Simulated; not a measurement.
# Pb4Ru4Tb2, r2SCAN +U: a self-consistent calculation at fixed positions

Program: an electronic-structure code (development build), plane waves with its own PAW datasets. The cell is a known structure type with other elements put in, at an estimated volume. It was generated, and needn't be a real material.

## Input

Lengths are in Å, energies in eV and positions fractional. Keys for the starting density, mixing and convergence are left out.

```yaml
crystal:
  lattice:
    - [4.66048672, 4.66048672, 0.0]
    - [-4.66048672, 4.66048672, 0.0]
    - [2.33024285, 2.33024285, -5.43484314]
  atoms:
    - { symbol: Pb, position: [0.38, 0.0, 0.24] }
    - { symbol: Pb, position: [0.88, 0.5, 0.24] }
    - { symbol: Pb, position: [0.12, 0.5, 0.76] }
    - { symbol: Pb, position: [0.62, 0.0, 0.76] }
    - { symbol: Ru, position: [0.0, 0.75, 0.5] }
    - { symbol: Ru, position: [0.5, 0.25, 0.5] }
    - { symbol: Ru, position: [0.0, 0.25, 0.5] }
    - { symbol: Ru, position: [0.5, 0.75, 0.5] }
    - { symbol: Tb, position: [0.0, 0.0, 0.0] }
    - { symbol: Tb, position: [0.5, 0.5, 0.0] }
kpoints:
  mp_grid: { grid: [3, 3, 4], shift: [0.0, 0.5, 0.5] }
magnetization:
  spin_polarized: true
scf:
  occupations: { method: fermi_dirac }
hamiltonian:
  pseudopotentials: { kind: paw }
  xc: r2scan
  hubbard:
    projectors: all-electron-ortho-atomic
    sites: [{ species: Ru, l: d, u_eff: 0.55 }]
basis:
  ecutwfc: 500
```

## Result

- Free energy: -91155.9505 eV per cell, -9115.5950 eV per atom (its zero depends on the PAW datasets)
- Energy extrapolated to zero smearing: -91155.7900 eV per cell
- Valence electrons: 158
- k-points at the start of the run: 18 (the crystal's symmetry wasn't imposed)
- Spin: collinear
- Total spin moment of the cell: about 11.9 μB

Electrons near each atom are the smooth valence density's integral over a sphere (radii in Å: Pb 1.40, Ru 1.40, Tb 1.40). The spheres may overlap, only waves up to 11 Å⁻¹ are summed, and the values aren't ionic charges. The spin moments are the program's own, from other spheres that don't overlap.

| Atom | Electrons | Spin moment, μB |
|---|---|---|
| Pb 1 | 12.35 | 0.00 |
| Pb 2 | 12.35 | 0.00 |
| Pb 3 | 12.35 | 0.00 |
| Pb 4 | 12.35 | 0.00 |
| Ru 5 | 15.00 | -0.02 |
| Ru 6 | 15.00 | -0.02 |
| Ru 7 | 15.00 | -0.02 |
| Ru 8 | 15.00 | -0.02 |
| Tb 9 | 16.51 | 5.92 |
| Tb 10 | 16.51 | 5.92 |

Long-wave Fourier components of the smooth valence density, as its integral over the cell times exp(-iG·r), in electrons:

| h k l | d, Å | Re | Im |
|---|---|---|---|
| 0 0 1 | 5.435 | -20.6 | 0.00 |
| 1 -1 0 | 4.283 | -0.72 | 0.00 |
| 1 1 0 | 4.283 | -0.72 | 0.00 |
| 1 -1 1 | 4.283 | -0.72 | 0.00 |
| 1 1 1 | 4.283 | -0.72 | 0.00 |
| 0 2 0 | 3.296 | 15.4 | 0.00 |
| 2 0 1 | 3.296 | 15.4 | 0.00 |
| 1 -1 -1 | 2.861 | 40.1 | 0.00 |
| 1 1 -1 | 2.861 | 40.1 | 0.00 |
| 1 1 2 | 2.861 | 40.1 | 0.00 |
| 1 -1 2 | 2.861 | 40.1 | 0.00 |
| 2 0 0 | 2.818 | 60.0 | 0.00 |
| 0 2 1 | 2.818 | 60.1 | 0.00 |
| 0 2 -1 | 2.818 | 60.1 | 0.00 |

This state isn't known to be the ground state. An open f shell has many self-consistent states, and a run often ends in a higher one.
